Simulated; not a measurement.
# Ag2K2F8, RPBE: a self-consistent calculation at fixed positions

Program: an electronic-structure code (development build), plane waves with its own PAW datasets. The cell is strained, with displaced atoms. It was generated, and needn't be a real material.

## Input

Lengths are in Å, energies in eV and positions fractional. Keys for the starting density, mixing and convergence are left out.

```yaml
crystal:
  lattice:
    - [0.032877, 5.558644, -0.060662]
    - [5.794981, 0.032877, 0.109814]
    - [2.805439, 2.855691, -5.743512]
  atoms:
    - { symbol: Ag, position: [0.488868, 0.993328, 0.012095] }
    - { symbol: Ag, position: [0.987063, 0.497899, 0.988904] }
    - { symbol: K, position: [0.251206, 0.240543, 0.499271] }
    - { symbol: K, position: [0.751602, 0.770269, 0.493826] }
    - { symbol: F, position: [0.763937, 0.275486, 0.771698] }
    - { symbol: F, position: [0.253299, 0.453517, 0.774745] }
    - { symbol: F, position: [0.457038, 0.952082, 0.780844] }
    - { symbol: F, position: [0.945029, 0.800361, 0.781819] }
    - { symbol: F, position: [0.707687, 0.561338, 0.242009] }
    - { symbol: F, position: [0.229284, 0.744102, 0.230922] }
    - { symbol: F, position: [0.064955, 0.248327, 0.228664] }
    - { symbol: F, position: [0.552551, 0.02714, 0.219064] }
kpoints:
  mp_grid: { grid: [4, 4, 3], shift: [0.5, 0.5, 0.0] }
magnetization:
  spin_polarized: false
scf:
  occupations: { method: fermi_dirac }
  lower_state_search: "off"
hamiltonian:
  pseudopotentials: { kind: paw }
  xc: rpbe
basis:
  ecutwfc: 420
```

## Result

- Free energy: -24760.7255 eV per cell, -2063.3938 eV per atom (its zero depends on the PAW datasets)
- Energy extrapolated to zero smearing: -24760.7254 eV per cell
- Valence electrons: 112
- k-points at the start of the run: 24
- Spin: not polarised

Electrons near each atom are the smooth valence density's integral over a sphere (radii in Å: Ag 1.40, K 1.40, F 0.96). The spheres may overlap, only waves up to 11 Å⁻¹ are summed, and the values aren't ionic charges.

| Atom | Electrons |
|---|---|
| Ag 1 | 19.87 |
| Ag 2 | 19.06 |
| K 3 | 7.88 |
| K 4 | 7.88 |
| F 5 | 6.72 |
| F 6 | 6.83 |
| F 7 | 6.79 |
| F 8 | 6.72 |
| F 9 | 6.69 |
| F 10 | 6.83 |
| F 11 | 6.69 |
| F 12 | 6.87 |

Long-wave Fourier components of the smooth valence density, as its integral over the cell times exp(-iG·r), in electrons:

| h k l | d, Å | Re | Im |
|---|---|---|---|
| 0 0 1 | 5.764 | 26.0 | -0.59 |
| 0 1 0 | 5.256 | 2.50 | 1.55 |
| 0 1 1 | 5.098 | 2.03 | -0.71 |
| 1 0 1 | 5.049 | -1.38 | 3.30 |
| 1 0 0 | 4.964 | -0.75 | 0.04 |
| 1 1 1 | 4.035 | -32.6 | -0.83 |
| 1 -1 0 | 3.986 | -29.2 | 0.75 |
| 1 -1 1 | 3.344 | -39.4 | -1.92 |
| 1 1 0 | 3.322 | -40.6 | -2.83 |
| 1 1 2 | 3.289 | -37.3 | -1.11 |
| 0 1 -1 | 3.259 | -1.46 | 1.82 |
| 1 -1 -1 | 3.216 | -39.1 | -0.16 |
| 1 0 2 | 3.193 | -0.79 | 4.66 |
| 0 1 2 | 3.147 | -0.73 | -4.92 |

This state isn't known to be the ground state.
